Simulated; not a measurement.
# S4AuMo2, PBE: a self-consistent calculation at fixed positions

Program: an electronic-structure code (development build), plane waves with its own PAW datasets. The cell is a known structure type with other elements put in, at an estimated volume. It was generated, and needn't be a real material.

## Input

Lengths are in Å, energies in eV and positions fractional. Keys for the starting density, mixing and convergence are left out.

```yaml
crystal:
  lattice:
    - [0.0, 3.31734912, 0.0]
    - [6.09855099, 0.0, 0.0]
    - [-2.74559846, 1.65867456, -5.97397646]
  atoms:
    - { symbol: S, position: [0.3675, 0.9726, 0.265] }
    - { symbol: S, position: [0.6325, 0.0274, 0.735] }
    - { symbol: Au, position: [0.0, 0.0, 0.0] }
    - { symbol: S, position: [0.8938, 0.4493, 0.2124] }
    - { symbol: S, position: [0.1062, 0.5507, 0.7876] }
    - { symbol: Mo, position: [0.2561, 0.6904, 0.4878] }
    - { symbol: Mo, position: [0.7439, 0.3096, 0.5122] }
kpoints:
  mp_grid: { grid: [6, 3, 3], shift: [0.5, 0.5, 0.0] }
magnetization:
  spin_polarized: false
scf:
  occupations: { method: fermi_dirac }
  lower_state_search: "off"
hamiltonian:
  pseudopotentials: { kind: paw }
  xc: pbe
basis:
  ecutwfc: 420
```

## Result

- Free energy: -26672.0164 eV per cell, -3810.2881 eV per atom (its zero depends on the PAW datasets)
- Energy extrapolated to zero smearing: -26671.9722 eV per cell
- Valence electrons: 71
- k-points at the start of the run: 27
- Spin: not polarised

Electrons near each atom are the smooth valence density's integral over a sphere (radii in Å: S 1.32, Au 1.40, Mo 1.40). The spheres may overlap, only waves up to 11 Å⁻¹ are summed, and the values aren't ionic charges.

| Atom | Electrons |
|---|---|
| S 1 | 5.47 |
| S 2 | 5.47 |
| Au 3 | 18.09 |
| S 4 | 5.50 |
| S 5 | 5.50 |
| Mo 6 | 12.65 |
| Mo 7 | 12.65 |

Long-wave Fourier components of the smooth valence density, as its integral over the cell times exp(-iG·r), in electrons:

| h k l | d, Å | Re | Im |
|---|---|---|---|
| 0 0 1 | 5.974 | -5.58 | 0.00 |
| 0 1 0 | 5.541 | 8.09 | 0.00 |
| 0 1 -1 | 5.318 | 21.0 | 0.00 |
| 0 1 1 | 3.414 | 17.7 | 0.00 |
| 0 1 -2 | 3.258 | 9.04 | 0.00 |
| 1 0 0 | 3.196 | 12.3 | 0.00 |
| 1 0 1 | 3.196 | 12.3 | 0.00 |
| 0 2 -1 | 3.045 | 19.6 | 0.00 |
| 0 0 2 | 2.987 | 17.1 | 0.00 |
| 1 1 0 | 2.913 | 20.1 | 0.00 |
| 1 -1 1 | 2.913 | 20.1 | 0.00 |
| 0 2 0 | 2.771 | 8.54 | 0.00 |
| 0 2 -2 | 2.659 | -8.10 | 0.00 |
| 1 1 1 | 2.644 | -8.80 | 0.00 |

This state isn't known to be the ground state.
